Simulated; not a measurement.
# In4Na4, BLYP: a self-consistent calculation at fixed positions

Program: an electronic-structure code (development build), plane waves with its own PAW datasets. The cell is strained, with displaced atoms. It was generated, and needn't be a real material.

## Input

Lengths are in Å, energies in eV and positions fractional. Keys for the starting density, mixing and convergence are left out.

```yaml
crystal:
  lattice:
    - [-7.286974, 3.631493, 3.658673]
    - [3.62991, -0.013324, 3.644843]
    - [3.629752, 3.61719, -0.013166]
  atoms:
    - { symbol: In, position: [0.217409, 0.790384, 0.719544] }
    - { symbol: In, position: [0.766831, 0.222734, 0.307229] }
    - { symbol: In, position: [0.385008, 0.084263, 0.119906] }
    - { symbol: In, position: [0.871522, 0.611761, 0.620122] }
    - { symbol: Na, position: [0.021826, 0.010214, 0.037035] }
    - { symbol: Na, position: [0.498845, 0.485275, 0.555885] }
    - { symbol: Na, position: [0.107212, 0.34202, 0.348667] }
    - { symbol: Na, position: [0.611078, 0.837638, 0.847832] }
kpoints:
  mp_grid: { grid: [2, 4, 4], shift: [0.5, 0.5, 0.0] }
magnetization:
  spin_polarized: false
scf:
  occupations: { method: fermi_dirac, width: 0.0942 }
  lower_state_search: "off"
hamiltonian:
  pseudopotentials: { kind: paw }
  xc: blyp
basis:
  ecutwfc: 420
```

## Result

- Free energy: -28413.2352 eV per cell, -3551.6544 eV per atom (its zero depends on the PAW datasets)
- Energy extrapolated to zero smearing: -28413.2067 eV per cell
- Valence electrons: 88
- k-points at the start of the run: 16
- Spin: not polarised

Electrons near each atom are the smooth valence density's integral over a sphere (radii in Å: In 1.40, Na 1.40). The spheres may overlap, only waves up to 11 Å⁻¹ are summed, and the values aren't ionic charges.

| Atom | Electrons |
|---|---|
| In 1 | 11.53 |
| In 2 | 11.51 |
| In 3 | 11.50 |
| In 4 | 11.53 |
| Na 5 | 8.34 |
| Na 6 | 8.34 |
| Na 7 | 8.39 |
| Na 8 | 8.31 |

Long-wave Fourier components of the smooth valence density, as its integral over the cell times exp(-iG·r), in electrons:

| h k l | d, Å | Re | Im |
|---|---|---|---|
| 1 0 0 | 8.411 | 3.04 | -0.20 |
| 0 1 0 | 4.401 | 4.96 | 0.12 |
| 0 0 1 | 4.376 | -5.08 | 1.34 |
| 1 -1 -1 | 4.376 | -3.56 | -2.84 |
| 2 0 0 | 4.206 | 0.01 | 0.93 |
| 1 -1 0 | 4.205 | -4.90 | -6.82 |
| 1 0 -1 | 4.205 | -4.59 | -3.63 |
| 0 1 1 | 4.185 | -6.65 | -6.79 |
| 1 1 0 | 3.652 | 0.73 | -7.70 |
| 2 -1 -1 | 3.637 | -0.19 | 12.7 |
| 1 0 1 | 3.624 | -1.99 | -9.49 |
| 2 0 -1 | 3.349 | 0.70 | -1.64 |
| 2 -1 0 | 3.338 | -6.31 | -0.21 |
| 1 1 1 | 3.329 | -4.36 | -1.53 |

This state isn't known to be the ground state.
